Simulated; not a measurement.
# Pd4ZnS, r2SCAN: a self-consistent calculation at fixed positions

Program: an electronic-structure code (development build), plane waves with its own PAW datasets. The cell is a crystal's, with a point defect. It was generated, and needn't be a real material.

## Input

Lengths are in Å, energies in eV and positions fractional. Keys for the starting density, mixing and convergence are left out.

```yaml
crystal:
  lattice:
    - [3.914581, -0.002308, 0.004737]
    - [-0.002308, 3.909339, -0.00037]
    - [0.008319, -0.000651, 6.853127]
  atoms:
    - { symbol: Pd, position: [0.542738, 0.003119, 0.740077] }
    - { symbol: Pd, position: [0.013002, 0.524731, 0.729421] }
    - { symbol: Pd, position: [0.493821, 0.013929, 0.279469] }
    - { symbol: Pd, position: [0.026659, 0.469828, 0.272943] }
    - { symbol: Zn, position: [0.478063, 0.495339, 0.98513] }
    - { symbol: S, position: [0.995023, 0.010564, 0.498911] }
kpoints:
  mp_grid: { grid: [5, 5, 3], shift: [0.5, 0.5, 0.0] }
magnetization:
  spin_polarized: false
scf:
  occupations: { method: fermi_dirac }
  lower_state_search: "off"
hamiltonian:
  pseudopotentials: { kind: paw }
  xc: r2scan
basis:
  ecutwfc: 500
```

## Result

- Free energy: -32174.9940 eV per cell, -5362.4990 eV per atom (its zero depends on the PAW datasets)
- Energy extrapolated to zero smearing: -32174.9405 eV per cell
- Valence electrons: 90
- k-points at the start of the run: 38
- Spin: not polarised

Electrons near each atom are the smooth valence density's integral over a sphere (radii in Å: Pd 1.40, Zn 1.40, S 1.32). The spheres may overlap, only waves up to 11 Å⁻¹ are summed, and the values aren't ionic charges.

| Atom | Electrons |
|---|---|
| Pd 1 | 17.35 |
| Pd 2 | 17.34 |
| Pd 3 | 17.31 |
| Pd 4 | 17.33 |
| Zn 5 | 11.30 |
| S 6 | 5.53 |

Long-wave Fourier components of the smooth valence density, as its integral over the cell times exp(-iG·r), in electrons:

| h k l | d, Å | Re | Im |
|---|---|---|---|
| 0 0 1 | 6.853 | -2.54 | 1.29 |
| 1 0 0 | 3.915 | -5.62 | -1.50 |
| 0 1 0 | 3.909 | -5.62 | -2.48 |
| 0 0 2 | 3.427 | -37.3 | 5.17 |
| 1 0 1 | 3.403 | -17.0 | -1.44 |
| 0 1 -1 | 3.396 | -6.44 | 0.97 |
| 1 0 -1 | 3.396 | -7.34 | -0.56 |
| 0 1 1 | 3.395 | -16.8 | -0.47 |
| 1 -1 0 | 2.768 | -32.2 | 5.44 |
| 1 1 0 | 2.764 | -32.6 | 7.22 |
| 1 0 2 | 2.581 | -4.83 | -4.49 |
| 0 1 -2 | 2.577 | -7.16 | 0.30 |
| 0 1 2 | 2.577 | -4.59 | 1.73 |
| 1 0 -2 | 2.575 | -6.71 | 2.72 |

This state isn't known to be the ground state.
